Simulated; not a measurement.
# V5Ce, PBE +U: a self-consistent calculation at fixed positions

Program: an electronic-structure code (development build), plane waves with its own PAW datasets. The cell is a known structure type with other elements put in, at an estimated volume. It was generated, and needn't be a real material.

## Input

Lengths are in Å, energies in eV and positions fractional. Keys for the starting density, mixing and convergence are left out.

```yaml
crystal:
  lattice:
    - [5.20573584, 0.0, 0.0]
    - [-2.60286792, 4.50830164, 0.0]
    - [0.0, 0.0, 4.23289453]
  atoms:
    - { symbol: V, position: [0.5, 0.0, 0.5] }
    - { symbol: V, position: [0.5, 0.5, 0.5] }
    - { symbol: V, position: [0.0, 0.5, 0.5] }
    - { symbol: Ce, position: [0.0, 0.0, 0.0] }
    - { symbol: V, position: [0.3333, 0.6667, 0.0] }
    - { symbol: V, position: [0.6666, 0.3333, 0.0] }
kpoints:
  mp_grid: { grid: [4, 4, 4], shift: [0.0, 0.0, 0.5] }
magnetization:
  spin_polarized: true
scf:
  occupations: { method: methfessel_paxton, width: 0.0127 }
hamiltonian:
  pseudopotentials: { kind: paw }
  xc: pbe
  hubbard:
    projectors: all-electron-ortho-atomic
    sites: [{ species: V, l: d, u_eff: 2.03 }]
basis:
  ecutwfc: 420
```

## Result

- Free energy: -21124.5398 eV per cell, -3520.7566 eV per atom (its zero depends on the PAW datasets)
- Energy extrapolated to zero smearing: -21124.5398 eV per cell
- Valence electrons: 77
- k-points at the start of the run: 14
- Spin: collinear
- Total spin moment of the cell: about 1.3 μB

Electrons near each atom are the smooth valence density's integral over a sphere (radii in Å: V 1.40, Ce 1.40). The spheres may overlap, only waves up to 11 Å⁻¹ are summed, and the values aren't ionic charges. The spin moments are the program's own, from other spheres that don't overlap.

| Atom | Electrons | Spin moment, μB |
|---|---|---|
| V 1 | 12.46 | 1.61 |
| V 2 | 12.46 | 1.61 |
| V 3 | 12.46 | 1.61 |
| Ce 4 | 9.48 | -0.08 |
| V 5 | 12.47 | -1.94 |
| V 6 | 12.47 | -1.94 |

Long-wave Fourier components of the smooth valence density, as its integral over the cell times exp(-iG·r), in electrons:

| h k l | d, Å | Re | Im |
|---|---|---|---|
| 0 1 0 | 4.508 | -13.4 | 0.00 |
| 1 0 0 | 4.508 | -13.4 | 0.00 |
| 1 -1 0 | 4.508 | -13.4 | 0.00 |
| 0 0 1 | 4.233 | -2.98 | 0.00 |
| 0 1 1 | 3.086 | 4.79 | 0.00 |
| 0 1 -1 | 3.086 | 4.79 | 0.00 |
| 1 0 1 | 3.086 | 4.79 | 0.00 |
| 1 0 -1 | 3.086 | 4.79 | 0.00 |
| 1 -1 1 | 3.086 | 4.79 | 0.00 |
| 1 -1 -1 | 3.086 | 4.79 | 0.00 |
| 1 1 0 | 2.603 | 11.0 | 0.00 |
| 1 -2 0 | 2.603 | 11.0 | 0.00 |
| 2 -1 0 | 2.603 | 11.0 | 0.01 |
| 0 2 0 | 2.254 | 15.3 | 0.00 |

This state isn't known to be the ground state. An open f shell has many self-consistent states, and a run often ends in a higher one.
